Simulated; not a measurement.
# Rh4Be2Bi2, PBE: a self-consistent calculation at fixed positions

Program: an electronic-structure code (development build), plane waves with its own PAW datasets. The cell is a known structure type with other elements put in, at an estimated volume. It was generated, and needn't be a real material.

## Input

Lengths are in Å, energies in eV and positions fractional. Keys for the starting density, mixing and convergence are left out.

```yaml
crystal:
  lattice:
    - [3.252256, 3.935271, 0.0]
    - [3.252256, -3.935271, 0.0]
    - [-1.584458, 0.0, -4.80221]
  atoms:
    - { symbol: Rh, position: [0.961, 0.961, 0.462] }
    - { symbol: Rh, position: [0.551, 0.551, 0.472] }
    - { symbol: Rh, position: [0.173, 0.661, 0.124] }
    - { symbol: Rh, position: [0.661, 0.173, 0.124] }
    - { symbol: Be, position: [0.12, 0.12, 0.0] }
    - { symbol: Be, position: [0.641, 0.641, 0.022] }
    - { symbol: Bi, position: [0.505, 0.057, 0.58] }
    - { symbol: Bi, position: [0.057, 0.505, 0.58] }
kpoints:
  mp_grid: { grid: [4, 4, 4], shift: [0.5, 0.5, 0.0] }
magnetization:
  spin_polarized: false
scf:
  occupations: { method: methfessel_paxton, width: 0.0768 }
  lower_state_search: "off"
hamiltonian:
  pseudopotentials: { kind: paw }
  xc: pbe
basis:
  ecutwfc: 420
```

## Result

- Free energy: -50587.8487 eV per cell, -6323.4811 eV per atom (its zero depends on the PAW datasets)
- Energy extrapolated to zero smearing: -50587.8486 eV per cell
- Valence electrons: 102
- k-points at the start of the run: 22
- Spin: not polarised

Electrons near each atom are the smooth valence density's integral over a sphere (radii in Å: Rh 1.40, Be 1.31, Bi 1.40). The spheres may overlap, only waves up to 11 Å⁻¹ are summed, and the values aren't ionic charges.

| Atom | Electrons |
|---|---|
| Rh 1 | 16.69 |
| Rh 2 | 16.70 |
| Rh 3 | 16.45 |
| Rh 4 | 16.45 |
| Be 5 | 1.56 |
| Be 6 | 1.72 |
| Bi 7 | 13.22 |
| Bi 8 | 13.22 |

Long-wave Fourier components of the smooth valence density, as its integral over the cell times exp(-iG·r), in electrons:

| h k l | d, Å | Re | Im |
|---|---|---|---|
| 0 1 0 | 4.859 | -1.23 | 3.83 |
| 1 0 0 | 4.859 | -1.23 | 3.83 |
| 0 0 1 | 4.802 | -24.9 | -14.8 |
| 1 -1 0 | 3.935 | -17.0 | 0.00 |
| 0 1 -1 | 3.935 | -2.82 | -4.06 |
| 1 0 -1 | 3.935 | -2.82 | -4.06 |
| 1 1 0 | 3.088 | 14.5 | 22.7 |
| 1 1 -1 | 3.072 | -7.50 | 27.2 |
| 0 1 1 | 3.059 | 2.13 | -4.32 |
| 1 0 1 | 3.059 | 2.13 | -4.32 |
| 1 -1 1 | 3.044 | -22.4 | 3.36 |
| 1 -1 -1 | 3.044 | -22.4 | -3.36 |
| 0 2 0 | 2.430 | 16.5 | -20.8 |
| 2 0 0 | 2.430 | 16.5 | -20.8 |

This state isn't known to be the ground state.
